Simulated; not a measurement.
# F10Si2, a composed functional: a self-consistent calculation at fixed positions

Program: an electronic-structure code (development build), plane waves with its own PAW datasets. The cell is a known structure type with other elements put in, at an estimated volume. It was generated, and needn't be a real material.

## Input

Lengths are in Å, energies in eV and positions fractional. Keys for the starting density, mixing and convergence are left out.

```yaml
crystal:
  lattice:
    - [2.791012, 4.834172, 0.0]
    - [-2.791012, 4.834172, 0.0]
    - [0.0, 0.0, 6.203969]
  atoms:
    - { symbol: F, position: [0.3333, 0.3334, 0.9853] }
    - { symbol: F, position: [0.6666, 0.6667, 0.4853] }
    - { symbol: F, position: [0.3333, 0.3334, 0.5147] }
    - { symbol: F, position: [0.6667, 0.6667, 0.0147] }
    - { symbol: F, position: [0.1681, 0.1681, 0.25] }
    - { symbol: F, position: [0.8319, 0.3362, 0.75] }
    - { symbol: F, position: [0.6638, 0.1681, 0.25] }
    - { symbol: F, position: [0.8319, 0.8319, 0.75] }
    - { symbol: F, position: [0.1681, 0.6638, 0.25] }
    - { symbol: F, position: [0.3362, 0.8319, 0.75] }
    - { symbol: Si, position: [0.3333, 0.3334, 0.25] }
    - { symbol: Si, position: [0.6666, 0.6667, 0.75] }
kpoints:
  mp_grid: { grid: [4, 4, 3], shift: [0.0, 0.0, 0.0] }
magnetization:
  spin_polarized: false
scf:
  occupations: { method: fermi_dirac, width: 0.0571 }
  lower_state_search: "off"
hamiltonian:
  pseudopotentials: { kind: paw }
  xc: { exchange: rpw86, correlation: lda }
basis:
  ecutwfc: 420
```

## Result

- Free energy: -9570.9664 eV per cell, -797.5805 eV per atom (its zero depends on the PAW datasets)
- Energy extrapolated to zero smearing: -9570.8455 eV per cell
- Valence electrons: 78
- k-points at the start of the run: 26
- Spin: not polarised

Electrons near each atom are the smooth valence density's integral over a sphere (radii in Å: F 0.96, Si 1.40). The spheres may overlap, only waves up to 11 Å⁻¹ are summed, and the values aren't ionic charges.

| Atom | Electrons |
|---|---|
| F 1 | 6.72 |
| F 2 | 6.72 |
| F 3 | 6.72 |
| F 4 | 6.72 |
| F 5 | 6.75 |
| F 6 | 6.75 |
| F 7 | 6.75 |
| F 8 | 6.75 |
| F 9 | 6.75 |
| F 10 | 6.75 |
| Si 11 | 8.83 |
| Si 12 | 8.83 |

Long-wave Fourier components of the smooth valence density, as its integral over the cell times exp(-iG·r), in electrons:

| h k l | d, Å | Re | Im |
|---|---|---|---|
| 0 1 0 | 4.834 | -8.71 | 0.00 |
| 1 0 0 | 4.834 | -8.70 | 0.00 |
| 1 1 0 | 4.834 | -8.70 | 0.00 |
| 0 1 1 | 3.813 | -11.2 | 0.00 |
| 0 1 -1 | 3.813 | 11.2 | 0.00 |
| 1 0 1 | 3.813 | -11.2 | 0.00 |
| 1 0 -1 | 3.813 | 11.2 | 0.00 |
| 1 1 1 | 3.813 | 11.2 | 0.00 |
| 1 1 -1 | 3.813 | -11.2 | 0.00 |
| 0 0 2 | 3.102 | -13.3 | 0.00 |
| 1 -1 0 | 2.791 | 11.9 | 0.01 |
| 1 2 0 | 2.791 | 11.9 | -0.01 |
| 2 1 0 | 2.791 | 11.9 | 0.00 |
| 0 1 2 | 2.611 | -13.9 | 0.00 |

This state isn't known to be the ground state.
